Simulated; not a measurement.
# Zn2YSb2, PBE: a self-consistent calculation at fixed positions

Program: an electronic-structure code (development build), plane waves with its own PAW datasets. The cell is a known structure type with other elements put in, then strained and with its atoms displaced. It was generated, and needn't be a real material.

## Input

Lengths are in Å, energies in eV and positions fractional. Keys for the starting density, mixing and convergence are left out.

```yaml
crystal:
  lattice:
    - [2.238991, 3.857129, -0.026712]
    - [-2.3126, 3.899627, -0.043807]
    - [0.029312, -0.069811, 7.468128]
  atoms:
    - { symbol: Zn, position: [0.325467, 0.340529, 0.621292] }
    - { symbol: Zn, position: [0.678195, 0.643309, 0.354722] }
    - { symbol: "Y", position: [0.994122, 0.037426, 0.962793] }
    - { symbol: Sb, position: [0.276811, 0.292399, 0.294247] }
    - { symbol: Sb, position: [0.689837, 0.639376, 0.709712] }
kpoints:
  mp_grid: { grid: [5, 5, 3], shift: [0.5, 0.0, 0.5] }
magnetization:
  spin_polarized: false
scf:
  occupations: { method: fermi_dirac }
  lower_state_search: "off"
hamiltonian:
  pseudopotentials: { kind: paw }
  xc: pbe
basis:
  ecutwfc: 420
```

## Result

- Free energy: -23456.3315 eV per cell, -4691.2663 eV per atom (its zero depends on the PAW datasets)
- Energy extrapolated to zero smearing: -23456.2883 eV per cell
- Valence electrons: 65
- k-points at the start of the run: 38
- Spin: not polarised

Electrons near each atom are the smooth valence density's integral over a sphere (radii in Å: Zn 1.40, Y 1.40, Sb 1.40). The spheres may overlap, only waves up to 11 Å⁻¹ are summed, and the values aren't ionic charges.

| Atom | Electrons |
|---|---|
| Zn 1 | 11.37 |
| Zn 2 | 11.37 |
| Y 3 | 8.72 |
| Sb 4 | 13.34 |
| Sb 5 | 13.31 |

Long-wave Fourier components of the smooth valence density, as its integral over the cell times exp(-iG·r), in electrons:

| h k l | d, Å | Re | Im |
|---|---|---|---|
| 0 0 1 | 7.467 | -12.9 | 1.15 |
| 0 1 0 | 3.957 | -14.3 | -4.31 |
| 1 0 0 | 3.893 | -7.59 | -0.27 |
| 1 1 0 | 3.877 | -17.2 | -6.61 |
| 0 0 2 | 3.733 | -14.3 | 3.11 |
| 0 1 -1 | 3.520 | 20.6 | 1.70 |
| 0 1 1 | 3.474 | 9.52 | -0.68 |
| 1 1 -1 | 3.467 | 14.1 | -6.26 |
| 1 0 -1 | 3.456 | 19.0 | 1.70 |
| 1 0 1 | 3.448 | 6.11 | 1.16 |
| 1 1 1 | 3.416 | 15.8 | 4.55 |
| 0 1 -2 | 2.737 | 16.5 | -4.54 |
| 1 1 -2 | 2.714 | 5.45 | 3.97 |
| 1 0 -2 | 2.699 | 14.7 | -4.86 |

This state isn't known to be the ground state.
